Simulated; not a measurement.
# Co6Ta2, r2SCAN with spin-orbit coupling: a self-consistent calculation at fixed positions

Program: an electronic-structure code (development build), plane waves with its own PAW datasets. The cell is strained, with displaced atoms. It was generated, and needn't be a real material.

## Input

Lengths are in Å, energies in eV and positions fractional. Keys for the starting density, mixing and convergence are left out.

```yaml
crystal:
  lattice:
    - [7.500417, 0.018314, 0.019677]
    - [0.009157, 3.734254, 0.017361]
    - [0.009838, 0.017361, 3.756908]
  atoms:
    - { symbol: Co, position: [0.00277, 0.500009, 0.503053] }
    - { symbol: Co, position: [0.498238, 0.512946, 0.51326] }
    - { symbol: Co, position: [0.25085, 0.013388, 0.499105] }
    - { symbol: Co, position: [0.754994, 0.999059, 0.494286] }
    - { symbol: Co, position: [0.248005, 0.492255, 0.004266] }
    - { symbol: Co, position: [0.742382, 0.507365, 0.990098] }
    - { symbol: Ta, position: [0.995719, 0.004387, 0.996967] }
    - { symbol: Ta, position: [0.495653, 0.000471, 0.991204] }
kpoints:
  mp_grid: { grid: [3, 5, 5], shift: [0.0, 0.5, 0.5] }
magnetization:
  noncollinear: true
  spin_orbit: true
scf:
  occupations: { method: gaussian, width: 0.0159 }
hamiltonian:
  pseudopotentials: { kind: paw_fr }
  xc: r2scan
basis:
  ecutwfc: 500
```

## Result

- Free energy: -50621.2678 eV per cell, -6327.6585 eV per atom (its zero depends on the PAW datasets)
- Energy extrapolated to zero smearing: -50621.2673 eV per cell
- Valence electrons: 128
- k-points at the start of the run: 38
- Spin: spinor wavefunctions, with every site's spin moment under 0.01 μB

Electrons near each atom are the smooth valence density's integral over a sphere (radii in Å: Co 1.39, Ta 1.40). The spheres may overlap, only waves up to 11 Å⁻¹ are summed, and the values aren't ionic charges.

| Atom | Electrons |
|---|---|
| Co 1 | 16.87 |
| Co 2 | 16.89 |
| Co 3 | 16.89 |
| Co 4 | 16.87 |
| Co 5 | 16.89 |
| Co 6 | 16.87 |
| Ta 7 | 11.21 |
| Ta 8 | 11.22 |

Long-wave Fourier components of the smooth valence density, as its integral over the cell times exp(-iG·r), in electrons:

| h k l | d, Å | Re | Im |
|---|---|---|---|
| 1 0 0 | 7.500 | -0.15 | -0.49 |
| 0 0 1 | 3.757 | -11.5 | 1.97 |
| 2 0 0 | 3.750 | -11.5 | 0.06 |
| 0 1 0 | 3.734 | -11.5 | -0.24 |
| 1 0 1 | 3.366 | -1.62 | -0.84 |
| 1 0 -1 | 3.352 | -0.10 | 1.54 |
| 1 1 0 | 3.349 | -1.68 | -0.88 |
| 1 -1 0 | 3.336 | 3.22 | 1.73 |
| 2 0 1 | 2.661 | -12.3 | 0.17 |
| 0 1 1 | 2.661 | -12.6 | -1.94 |
| 2 1 0 | 2.652 | -12.4 | 4.80 |
| 2 0 -1 | 2.647 | -12.4 | -3.26 |
| 2 -1 0 | 2.640 | -12.5 | 1.31 |
| 0 1 -1 | 2.636 | -12.3 | 1.46 |

A later search on this cell and these settings reached a state 57 meV per atom lower, so the state above isn't the ground state.
